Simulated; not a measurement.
# NiCr2S4, PBE +U: a self-consistent calculation at fixed positions

Program: an electronic-structure code (development build), plane waves with its own PAW datasets. The cell is strained, with displaced atoms. It was generated, and needn't be a real material.

## Input

Lengths are in Å, energies in eV and positions fractional. Keys for the starting density, mixing and convergence are left out.

```yaml
crystal:
  lattice:
    - [-0.032622, 3.34647, -0.163203]
    - [2.734973, -1.966348, 5.735988]
    - [6.012697, -0.05666, -0.196648]
  atoms:
    - { symbol: Ni, position: [0.551027, 0.011629, 0.495586], spin: 2, spin_axis: [0.89586, 0.44135, -0.05138] }
    - { symbol: Cr, position: [0.221533, 0.461031, 0.746091], spin: 3, spin_axis: [-0.89202, 0.45193, 0.0074] }
    - { symbol: Cr, position: [0.82182, 0.561694, 0.199428], spin: 3, spin_axis: [0.89586, 0.44135, -0.05138] }
    - { symbol: S, position: [0.846446, 0.750234, 0.474513] }
    - { symbol: S, position: [0.134761, 0.264852, 0.513572] }
    - { symbol: S, position: [0.34889, 0.768589, 0.960202] }
    - { symbol: S, position: [0.639734, 0.21137, 0.068452] }
kpoints:
  mp_grid: { grid: [6, 3, 3], shift: [0.0, 0.0, 0.0] }
magnetization:
  noncollinear: true
  spin_orbit: false
scf:
  occupations: { method: gaussian, width: 0.046 }
hamiltonian:
  pseudopotentials: { kind: paw }
  xc: pbe
  hubbard:
    sites:
      - { species: Cr, l: d, u_eff: 1.83 }
      - { species: Ni, l: d, u_eff: 2.49 }
    projectors: all-electron-ortho-atomic
basis:
  ecutwfc: 420
```

## Result

- Free energy: -16202.2683 eV per cell, -2314.6098 eV per atom (its zero depends on the PAW datasets)
- Energy extrapolated to zero smearing: -16202.2674 eV per cell
- Valence electrons: 70
- k-points at the start of the run: 54
- Spin: spinor wavefunctions
- Total spin moment of the cell: about (-1.2, 3.9, -0.1) μB

Electrons near each atom are the smooth valence density's integral over a sphere (radii in Å: Ni 1.38, Cr 1.40, S 1.32). The spheres may overlap, only waves up to 11 Å⁻¹ are summed, and the values aren't ionic charges. The spin moments are the program's own, under a smooth weight round each atom that overlaps its neighbours', so an atom can show some of a neighbour's spin and they needn't add up to the total.

| Atom | Electrons | Spin moment (x, y, z), μB |
|---|---|---|
| Ni 1 | 17.74 | 0.32, -1.07, 0.04 |
| Cr 2 | 13.30 | -0.80, 2.66, -0.10 |
| Cr 3 | 13.58 | -0.74, 2.47, -0.10 |
| S 4 | 5.47 | 0.04, -0.13, 0.01 |
| S 5 | 5.59 | 0.03, -0.11, 0.00 |
| S 6 | 5.55 | 0.02, -0.06, 0.00 |
| S 7 | 5.28 | 0.07, -0.23, 0.01 |

Eigenvalues of the Hubbard occupation matrices (spin and orbital together):

- Ni 1 3d: 0.42 0.46 0.96 0.96 0.97 0.98 0.98 0.98 0.98 0.99
- Cr 2 3d: 0.07 0.09 0.10 0.21 0.29 0.52 0.59 0.96 0.97 0.98
- Cr 3 3d: 0.07 0.14 0.16 0.23 0.33 0.53 0.56 0.91 0.94 0.98

Long-wave Fourier components of the smooth valence density, as the integral over the cell of the density times exp(-iG·r), in electrons:

| h k l | d, Å | Re | Im |
|---|---|---|---|
| 0 1 0 | 5.720 | -5.54 | 0.56 |
| 0 0 1 | 5.503 | -13.3 | -1.01 |
| 0 1 1 | 5.135 | -12.0 | 1.15 |
| 0 1 -1 | 3.348 | -20.3 | 4.09 |
| 1 -1 0 | 3.287 | -14.4 | 4.12 |
| 1 0 0 | 3.122 | -7.07 | 3.60 |
| 0 2 1 | 3.102 | -22.7 | 0.85 |
| 0 1 2 | 2.997 | 27.5 | 5.08 |
| 1 -1 -1 | 2.946 | 23.8 | -8.46 |
| 1 0 1 | 2.883 | 26.7 | -3.42 |
| 0 2 0 | 2.860 | 18.2 | -4.18 |
| 0 0 2 | 2.752 | 4.86 | -5.33 |
| 1 -1 1 | 2.712 | -12.4 | -4.70 |
| 1 -2 -1 | 2.667 | 1.49 | 0.66 |

This state isn't known to be the ground state.
